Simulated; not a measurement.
# Pt2ErGe2, a composed functional: a self-consistent calculation at fixed positions

Program: an electronic-structure code (development build), plane waves with its own PAW datasets. The cell is a known structure type with other elements put in, at an estimated volume. It was generated, and needn't be a real material.

## Input

Lengths are in Å, energies in eV and positions fractional. Keys for the starting density, mixing and convergence are left out.

```yaml
crystal:
  lattice:
    - [0.0, 4.257239, 0.0]
    - [4.257239, 0.0, 0.0]
    - [2.12862, 2.12862, -5.100863]
  atoms:
    - { symbol: Pt, position: [0.75, 0.25, 0.5] }
    - { symbol: Pt, position: [0.25, 0.75, 0.5] }
    - { symbol: Er, position: [0.0, 0.0, 0.0] }
    - { symbol: Ge, position: [0.39, 0.39, 0.22] }
    - { symbol: Ge, position: [0.61, 0.61, 0.78] }
kpoints:
  mp_grid: { grid: [5, 5, 4], shift: [0.5, 0.5, 0.0] }
magnetization:
  spin_polarized: false
scf:
  occupations: { method: fermi_dirac }
  lower_state_search: "off"
hamiltonian:
  pseudopotentials: { kind: paw }
  xc:
    exchange: { pbe: { weight: 1.0, kappa: 1.085, mu: 0.1396 } }
    correlation: pbesol
basis:
  ecutwfc: 420
```

## Result

- Free energy: -45353.9204 eV per cell, -9070.7841 eV per atom (its zero depends on the PAW datasets)
- Energy extrapolated to zero smearing: -45353.6080 eV per cell
- Valence electrons: 86
- k-points at the start of the run: 33
- Spin: not polarised

Electrons near each atom are the smooth valence density's integral over a sphere (radii in Å: Pt 1.40, Er 1.40, Ge 1.40). The spheres may overlap, only waves up to 11 Å⁻¹ are summed, and the values aren't ionic charges.

| Atom | Electrons |
|---|---|
| Pt 1 | 17.10 |
| Pt 2 | 17.10 |
| Er 3 | 19.93 |
| Ge 4 | 13.40 |
| Ge 5 | 13.40 |

Long-wave Fourier components of the smooth valence density, as the integral over the cell of the density times exp(-iG·r), in electrons:

| h k l | d, Å | Re | Im |
|---|---|---|---|
| 0 0 1 | 5.101 | -6.86 | 0.00 |
| 0 1 0 | 3.929 | -0.16 | 0.00 |
| 0 1 1 | 3.929 | -0.16 | 0.00 |
| 1 0 0 | 3.929 | -0.16 | 0.00 |
| 1 0 1 | 3.929 | -0.16 | 0.00 |
| 1 -1 0 | 3.010 | 12.1 | 0.00 |
| 1 1 1 | 3.010 | 12.1 | 0.00 |
| 0 1 2 | 2.657 | 21.9 | 0.00 |
| 0 1 -1 | 2.657 | 21.9 | 0.00 |
| 1 0 2 | 2.657 | 21.9 | 0.00 |
| 1 0 -1 | 2.657 | 21.9 | 0.00 |
| 1 1 0 | 2.592 | 35.0 | 0.00 |
| 1 1 2 | 2.592 | 35.0 | 0.00 |
| 1 -1 1 | 2.592 | 35.0 | 0.00 |

This state isn't known to be the ground state. Spin polarisation was switched off, and a magnetic state may lie much lower.
